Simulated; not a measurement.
# V4Cl8, RPBE: a self-consistent calculation at fixed positions

Program: an electronic-structure code (development build), plane waves with its own PAW datasets. The cell is strained, with displaced atoms. It was generated, and needn't be a real material.

## Input

Lengths are in Å, energies in eV and positions fractional. Keys for the starting density, mixing and convergence are left out.

```yaml
crystal:
  lattice:
    - [3.570571, 6.267616, -0.063158]
    - [-3.586178, 6.276626, -0.033605]
    - [-0.023929, -0.045236, 5.978013]
  atoms:
    - { symbol: V, position: [0.011119, 0.01611, 0.002104] }
    - { symbol: V, position: [0.02, 0.469752, 0.011478] }
    - { symbol: V, position: [0.505855, 0.972886, 0.966949] }
    - { symbol: V, position: [0.534753, 0.482183, 0.983107] }
    - { symbol: Cl, position: [0.173662, 0.178747, 0.237346] }
    - { symbol: Cl, position: [0.202141, 0.642666, 0.234004] }
    - { symbol: Cl, position: [0.688918, 0.168859, 0.245269] }
    - { symbol: Cl, position: [0.613295, 0.736821, 0.242893] }
    - { symbol: Cl, position: [0.36291, 0.361865, 0.754633] }
    - { symbol: Cl, position: [0.310374, 0.825508, 0.709738] }
    - { symbol: Cl, position: [0.825415, 0.333889, 0.811429] }
    - { symbol: Cl, position: [0.835592, 0.840476, 0.732584] }
kpoints:
  mp_grid: { grid: [3, 3, 3], shift: [0.5, 0.5, 0.0] }
magnetization:
  spin_polarized: false
scf:
  occupations: { method: methfessel_paxton, width: 0.0251 }
  lower_state_search: "off"
hamiltonian:
  pseudopotentials: { kind: paw }
  xc: rpbe
basis:
  ecutwfc: 420
```

## Result

- Free energy: -20340.3577 eV per cell, -1695.0298 eV per atom (its zero depends on the PAW datasets)
- Energy extrapolated to zero smearing: -20340.3579 eV per cell
- Valence electrons: 108
- k-points at the start of the run: 14
- Spin: not polarised

Electrons near each atom are the smooth valence density's integral over a sphere (radii in Å: V 1.40, Cl 1.28). The spheres may overlap, only waves up to 11 Å⁻¹ are summed, and the values aren't ionic charges.

| Atom | Electrons |
|---|---|
| V 1 | 11.95 |
| V 2 | 11.92 |
| V 3 | 11.90 |
| V 4 | 12.31 |
| Cl 5 | 6.31 |
| Cl 6 | 6.23 |
| Cl 7 | 6.23 |
| Cl 8 | 6.29 |
| Cl 9 | 6.27 |
| Cl 10 | 6.20 |
| Cl 11 | 6.53 |
| Cl 12 | 6.20 |

Long-wave Fourier components of the smooth valence density, as the integral over the cell of the density times exp(-iG·r), in electrons:

| h k l | d, Å | Re | Im |
|---|---|---|---|
| 1 1 0 | 6.272 | 3.46 | -3.71 |
| 0 1 0 | 6.223 | 0.41 | -1.96 |
| 1 0 0 | 6.209 | -2.39 | -0.55 |
| 0 0 1 | 5.977 | 46.5 | 1.95 |
| 1 1 -1 | 4.360 | 2.06 | -8.12 |
| 1 0 -1 | 4.338 | 3.20 | 4.78 |
| 0 1 -1 | 4.312 | -1.04 | -5.48 |
| 0 1 1 | 4.310 | -3.18 | -5.78 |
| 1 1 1 | 4.294 | -0.95 | -3.58 |
| 1 0 1 | 4.275 | -0.36 | -0.24 |
| 1 2 0 | 3.614 | -1.53 | -6.54 |
| 2 1 0 | 3.606 | -0.29 | 0.94 |
| 1 -1 0 | 3.578 | -0.69 | 6.89 |
| 2 2 0 | 3.136 | 21.0 | 1.75 |

This state isn't known to be the ground state.
